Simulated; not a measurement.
# Pr2Li2Se6Zn2, r2SCAN: a self-consistent calculation at fixed positions

Program: an electronic-structure code (development build), plane waves with its own PAW datasets. The cell is a known structure type with other elements put in, at an estimated volume. It was generated, and needn't be a real material.

## Input

Lengths are in Å, energies in eV and positions fractional. Keys for the starting density, mixing and convergence are left out.

```yaml
crystal:
  lattice:
    - [3.809562, 0.0, 0.0]
    - [1.904781, -7.344824, 0.0]
    - [0.0, 0.0, -10.041871]
  atoms:
    - { symbol: Pr, position: [0.0, 0.0, 0.0] }
    - { symbol: Pr, position: [0.0, 0.0, 0.5] }
    - { symbol: Li, position: [0.7413, 0.5174, 0.75] }
    - { symbol: Li, position: [0.2587, 0.4826, 0.25] }
    - { symbol: Se, position: [0.38229, 0.23542, 0.94409] }
    - { symbol: Se, position: [0.61771, 0.76458, 0.44409] }
    - { symbol: Se, position: [0.61771, 0.76458, 0.05591] }
    - { symbol: Se, position: [0.38229, 0.23542, 0.55591] }
    - { symbol: Se, position: [0.05456, 0.89088, 0.75] }
    - { symbol: Se, position: [0.94544, 0.10912, 0.25] }
    - { symbol: Zn, position: [0.45985, 0.0803, 0.75] }
    - { symbol: Zn, position: [0.54015, 0.9197, 0.25] }
kpoints:
  mp_grid: { grid: [5, 3, 2], shift: [0.5, 0.0, 0.0] }
magnetization:
  spin_polarized: false
scf:
  occupations: { method: fermi_dirac, width: 0.0727 }
  lower_state_search: standard
hamiltonian:
  pseudopotentials: { kind: paw }
  xc: r2scan
basis:
  ecutwfc: 500
```

## Result

- Free energy: -53836.3853 eV per cell, -4486.3654 eV per atom (its zero depends on the PAW datasets)
- Energy extrapolated to zero smearing: -53836.2180 eV per cell
- Valence electrons: 152
- k-points at the start of the run: 16
- Spin: not polarised

Electrons near each atom are the smooth valence density's integral over a sphere (radii in Å: Pr 1.40, Li 1.40, Se 1.40, Zn 1.40). The spheres may overlap, only waves up to 11 Å⁻¹ are summed, and the values aren't ionic charges.

| Atom | Electrons |
|---|---|
| Pr 1 | 10.89 |
| Pr 2 | 10.89 |
| Li 3 | 2.10 |
| Li 4 | 2.10 |
| Se 5 | 15.38 |
| Se 6 | 15.38 |
| Se 7 | 15.38 |
| Se 8 | 15.38 |
| Se 9 | 15.48 |
| Se 10 | 15.48 |
| Zn 11 | 11.90 |
| Zn 12 | 11.90 |

Long-wave Fourier components of the smooth valence density, as its integral over the cell times exp(-iG·r), in electrons:

| h k l | d, Å | Re | Im |
|---|---|---|---|
| 0 1 0 | 7.345 | 65.1 | 0.00 |
| 0 1 1 | 5.928 | 11.5 | 0.00 |
| 0 1 -1 | 5.928 | -11.5 | 0.00 |
| 0 0 2 | 5.021 | 8.45 | 0.00 |
| 0 1 2 | 4.145 | -13.3 | 0.00 |
| 0 1 -2 | 4.145 | -13.3 | 0.00 |
| 1 0 0 | 3.688 | -16.9 | 0.00 |
| 1 1 0 | 3.688 | -16.9 | 0.00 |
| 0 2 0 | 3.672 | -15.5 | 0.00 |
| 1 0 1 | 3.462 | 19.9 | 0.00 |
| 1 0 -1 | 3.462 | -19.9 | 0.00 |
| 1 1 1 | 3.462 | -19.9 | 0.00 |
| 1 1 -1 | 3.462 | 19.9 | 0.00 |
| 0 2 1 | 3.449 | -4.37 | 0.00 |

This state isn't known to be the ground state.
